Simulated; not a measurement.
# Mo2Ir4, r2SCAN: a self-consistent calculation at fixed positions

Program: an electronic-structure code (development build), plane waves with its own PAW datasets. The cell is a known structure type with other elements put in, at an estimated volume. It was generated, and needn't be a real material.

## Input

Lengths are in Å, energies in eV and positions fractional. Keys for the starting density, mixing and convergence are left out.

```yaml
crystal:
  lattice:
    - [0.0, 3.519202, 3.519202]
    - [3.519202, 0.0, 3.519202]
    - [3.519202, 3.519202, 0.0]
  atoms:
    - { symbol: Mo, position: [0.0, 0.0, 0.0] }
    - { symbol: Mo, position: [0.25, 0.25, 0.25] }
    - { symbol: Ir, position: [0.625, 0.625, 0.625] }
    - { symbol: Ir, position: [0.125, 0.625, 0.625] }
    - { symbol: Ir, position: [0.625, 0.625, 0.125] }
    - { symbol: Ir, position: [0.625, 0.125, 0.625] }
kpoints:
  mp_grid: { grid: [5, 5, 5], shift: [0.0, 0.0, 0.0] }
magnetization:
  spin_polarized: false
scf:
  occupations: { method: gaussian, width: 0.1507 }
  lower_state_search: "off"
hamiltonian:
  pseudopotentials: { kind: paw }
  xc: r2scan
basis:
  ecutwfc: 500
```

## Result

- Free energy: -57728.4456 eV per cell, -9621.4076 eV per atom (its zero depends on the PAW datasets)
- Energy extrapolated to zero smearing: -57728.4208 eV per cell
- Valence electrons: 96
- k-points at the start of the run: 10
- Spin: not polarised

Electrons near each atom are the smooth valence density's integral over a sphere (radii in Å: Mo 1.40, Ir 1.40). The spheres may overlap, only waves up to 11 Å⁻¹ are summed, and the values aren't ionic charges.

| Atom | Electrons |
|---|---|
| Mo 1 | 12.52 |
| Mo 2 | 12.52 |
| Ir 3 | 16.68 |
| Ir 4 | 16.68 |
| Ir 5 | 16.68 |
| Ir 6 | 16.68 |

Long-wave Fourier components of the smooth valence density, as its integral over the cell times exp(-iG·r), in electrons:

| h k l | d, Å | Re | Im |
|---|---|---|---|
| 0 0 1 | 4.064 | -7.83 | 7.83 |
| 0 1 0 | 4.064 | -7.83 | 7.83 |
| 1 0 0 | 4.064 | -7.83 | 7.83 |
| 1 1 1 | 4.064 | -7.83 | -7.83 |
| 0 1 -1 | 2.489 | 12.1 | 0.00 |
| 1 0 -1 | 2.489 | 12.1 | 0.00 |
| 1 1 2 | 2.489 | 12.1 | 0.00 |
| 1 2 1 | 2.489 | 12.1 | 0.00 |
| 1 -1 0 | 2.489 | 12.1 | 0.00 |
| 2 1 1 | 2.489 | 12.1 | 0.00 |
| 0 1 2 | 2.122 | 13.7 | 13.7 |
| 0 2 1 | 2.122 | 13.7 | 13.7 |
| 1 0 2 | 2.122 | 13.7 | 13.7 |
| 1 1 -1 | 2.122 | 13.7 | -13.7 |

This state isn't known to be the ground state.
